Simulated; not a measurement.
# In2N2, HSE06: a self-consistent calculation at fixed positions

Program: an electronic-structure code (development build), plane waves with its own PAW datasets. The cell is strained, with displaced atoms. It was generated, and needn't be a real material.

## Input

Lengths are in Å, energies in eV and positions fractional. Keys for the starting density, mixing and convergence are left out.

```yaml
crystal:
  lattice:
    - [-2.201255, 4.477671, 2.24549]
    - [2.248657, 0.041504, 2.209884]
    - [2.271575, 2.264703, 0.018586]
  atoms:
    - { symbol: In, position: [0.252404, 0.722505, 0.52205] }
    - { symbol: In, position: [0.74997, 0.245125, 0.503526] }
    - { symbol: "N", position: [0.986067, 0.995707, 0.022398] }
    - { symbol: "N", position: [0.500618, 0.495186, 0.989287] }
kpoints:
  mp_grid: { grid: [2, 5, 5], shift: [0, 0, 0] }
magnetization:
  spin_polarized: false
scf:
  occupations: { method: gaussian, width: 0.1592 }
hamiltonian:
  pseudopotentials: { kind: paw }
  xc: hse06
basis:
  ecutwfc: 420
```

## Result

The hybrid ran on the mesh above. Its free energy and density were then corrected to a 4×7×7 mesh, by adding the change that a PBE run showed between the two meshes.

- Free energy: -11969.4961 eV per cell, -2992.3740 eV per atom (its zero depends on the PAW datasets)
- Valence electrons: 36
- k-points at the start of the run: 26
- Spin: not polarised

Electrons near each atom are the smooth valence density's integral over a sphere (radii in Å: In 1.40, N 1.02). The spheres may overlap, only waves up to 11 Å⁻¹ are summed, and the values aren't ionic charges.

| Atom | Electrons |
|---|---|
| In 1 | 11.81 |
| In 2 | 11.91 |
| N 3 | 5.03 |
| N 4 | 5.04 |

Long-wave Fourier components of the smooth valence density, as the integral over the cell of the density times exp(-iG·r), in electrons:

| h k l | d, Å | Re | Im |
|---|---|---|---|
| 1 0 0 | 5.149 | -0.17 | 0.42 |
| 0 1 1 | 2.726 | 0.17 | -0.68 |
| 1 0 1 | 2.703 | 0.90 | -0.46 |
| 0 1 0 | 2.655 | -0.95 | -0.12 |
| 1 1 1 | 2.610 | -7.09 | 0.02 |
| 0 0 1 | 2.581 | -6.99 | 0.83 |
| 2 0 0 | 2.574 | -7.05 | 0.70 |
| 1 -1 0 | 2.547 | -6.84 | 1.49 |
| 1 -1 -1 | 2.248 | 16.3 | -0.07 |
| 2 0 1 | 2.241 | 16.2 | -0.83 |
| 1 1 0 | 2.209 | 15.9 | 1.39 |
| 2 1 1 | 2.066 | 0.03 | -0.07 |
| 1 0 -1 | 2.047 | -0.56 | 0.61 |
| 2 -1 0 | 2.033 | 0.83 | 0.30 |

This state isn't known to be the ground state.
